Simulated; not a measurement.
# GdSi2Ru2, a composed functional: a self-consistent calculation at fixed positions

Program: an electronic-structure code (development build), plane waves with its own PAW datasets. The cell is a known structure type with other elements put in, at an estimated volume. It was generated, and needn't be a real material.

## Input

Lengths are in Å, energies in eV and positions fractional. Keys for the starting density, mixing and convergence are left out.

```yaml
crystal:
  lattice:
    - [0.0, 4.236658, 0.0]
    - [4.236658, 0.0, 0.0]
    - [2.118329, 2.118329, -4.841983]
  atoms:
    - { symbol: Gd, position: [0.0, 0.0, 0.0], spin: 7.0 }
    - { symbol: Si, position: [0.375, 0.375, 0.25] }
    - { symbol: Si, position: [0.625, 0.625, 0.75] }
    - { symbol: Ru, position: [0.75, 0.25, 0.5], spin: 2.0 }
    - { symbol: Ru, position: [0.25, 0.75, 0.5], spin: 2.0 }
kpoints:
  mp_grid: { grid: [3, 3, 2], shift: [0, 0, 0] }
magnetization:
  spin_polarized: true
scf:
  occupations: { method: gaussian, width: 0.0126 }
hamiltonian:
  pseudopotentials: { kind: paw }
  xc: { exchange: pbesol, correlation: pbesol, exx: { coeff: 0.252 } }
basis:
  ecutwfc: 420
```

## Result

The hybrid ran on the mesh above. Its free energy and density were then corrected to a 5×5×4 mesh, by adding the change that a PBEsol run showed between the two meshes.

- Free energy: -22186.7022 eV per cell, -4437.3404 eV per atom (its zero depends on the PAW datasets)
- Valence electrons: 58
- k-points at the start of the run: 8
- Spin: collinear
- Total spin moment of the cell: about 7.1 μB

Electrons near each atom are the smooth valence density's integral over a sphere (radii in Å: Gd 1.40, Si 1.40, Ru 1.40). The spheres may overlap, only waves up to 11 Å⁻¹ are summed, and the values aren't ionic charges. The spin moments are the program's own, from other spheres that don't overlap.

| Atom | Electrons | Spin moment, μB |
|---|---|---|
| Gd 1 | 15.59 | 7.07 |
| Si 2 | 3.80 | -0.01 |
| Si 3 | 3.80 | -0.01 |
| Ru 4 | 15.36 | -0.07 |
| Ru 5 | 15.36 | -0.07 |

Long-wave Fourier components of the smooth valence density, as its integral over the cell times exp(-iG·r), in electrons:

| h k l | d, Å | Re | Im |
|---|---|---|---|
| 0 0 1 | 4.842 | -12.2 | 0.00 |
| 0 1 0 | 3.881 | 9.86 | 0.00 |
| 0 1 1 | 3.881 | 9.86 | 0.00 |
| 1 0 0 | 3.881 | 9.86 | 0.00 |
| 1 0 1 | 3.881 | 9.86 | 0.00 |
| 1 1 1 | 2.996 | -6.86 | 0.00 |
| 1 -1 0 | 2.996 | -6.87 | 0.00 |
| 0 1 2 | 2.568 | 9.76 | 0.00 |
| 0 1 -1 | 2.568 | 9.76 | 0.00 |
| 1 0 2 | 2.568 | 9.76 | 0.00 |
| 1 0 -1 | 2.568 | 9.76 | 0.00 |
| 1 1 0 | 2.548 | 25.1 | 0.00 |
| 1 1 2 | 2.548 | 25.1 | 0.00 |
| 1 -1 1 | 2.548 | 25.1 | 0.00 |

This state isn't known to be the ground state.
